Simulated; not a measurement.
# EuC3O3, PBE: a self-consistent calculation at fixed positions

Program: an electronic-structure code (development build), plane waves with its own PAW datasets. The system is an isolated atom, molecule or cluster in a periodic box.

## Input

Lengths are in Å, energies in eV and positions fractional. Keys for the starting density, mixing and convergence are left out.

```yaml
crystal:
  lattice:
    - [13.608425, 0.0, 0.0]
    - [0.0, 13.848162, 0.0]
    - [0.0, 0.0, 10.4157]
  atoms:
    - { symbol: Eu, position: [0.451666549, 0.513714945, 0.61533003] }
    - { symbol: C, position: [0.338972723, 0.357382471, 0.563647318] }
    - { symbol: O, position: [0.294421057, 0.289324085, 0.526531788] }
    - { symbol: C, position: [0.384797052, 0.649025296, 0.459809695] }
    - { symbol: O, position: [0.360350322, 0.710675915, 0.38466997] }
    - { symbol: C, position: [0.630197012, 0.46988825, 0.548971671] }
    - { symbol: O, position: [0.705578943, 0.451772573, 0.523491313] }
kpoints:
  mp_grid: { grid: [1, 1, 1], shift: [0.0, 0.0, 0.0] }
magnetization:
  spin_polarized: false
scf:
  occupations: { method: fermi_dirac, width: 0.0108 }
  lower_state_search: "off"
hamiltonian:
  pseudopotentials: { kind: paw }
  xc: pbe
basis:
  ecutwfc: 420
```

## Result

- Free energy: -11207.9612 eV per cell, -1601.1373 eV per atom (its zero depends on the PAW datasets)
- Energy extrapolated to zero smearing: -11207.9487 eV per cell
- Valence electrons: 47
- k-points at the start of the run: 1
- Spin: not polarised

Electrons near each atom are the smooth valence density's integral over a sphere (radii in Å: Eu 1.40, C 1.06, O 0.95). The spheres may overlap, only waves up to 11 Å⁻¹ are summed, and the values aren't ionic charges.

| Atom | Electrons |
|---|---|
| Eu 1 | 14.81 |
| C 2 | 4.54 |
| O 3 | 5.90 |
| C 4 | 4.46 |
| O 5 | 5.87 |
| C 6 | 5.09 |
| O 7 | 6.10 |

Long-wave Fourier components of the smooth valence density, as its integral over the cell times exp(-iG·r), in electrons:

| h k l | d, Å | Re | Im |
|---|---|---|---|
| 0 1 0 | 13.848 | -33.2 | -1.05 |
| 1 0 0 | 13.608 | -30.1 | -12.6 |
| 0 0 1 | 10.416 | -38.9 | 9.87 |
| 1 1 0 | 9.706 | 24.1 | -0.57 |
| 1 -1 0 | 9.706 | 22.1 | 5.64 |
| 0 1 1 | 8.324 | 33.4 | -9.04 |
| 0 1 -1 | 8.324 | 21.0 | 14.0 |
| 1 0 1 | 8.271 | 23.7 | 1.18 |
| 1 0 -1 | 8.271 | 24.0 | 18.0 |
| 1 1 1 | 7.101 | -22.5 | 6.13 |
| 1 1 -1 | 7.101 | -13.7 | -4.30 |
| 1 -1 1 | 7.101 | -16.1 | 11.3 |
| 1 -1 -1 | 7.101 | -20.1 | -17.2 |
| 0 2 0 | 6.924 | 10.6 | 2.16 |

This state isn't known to be the ground state.
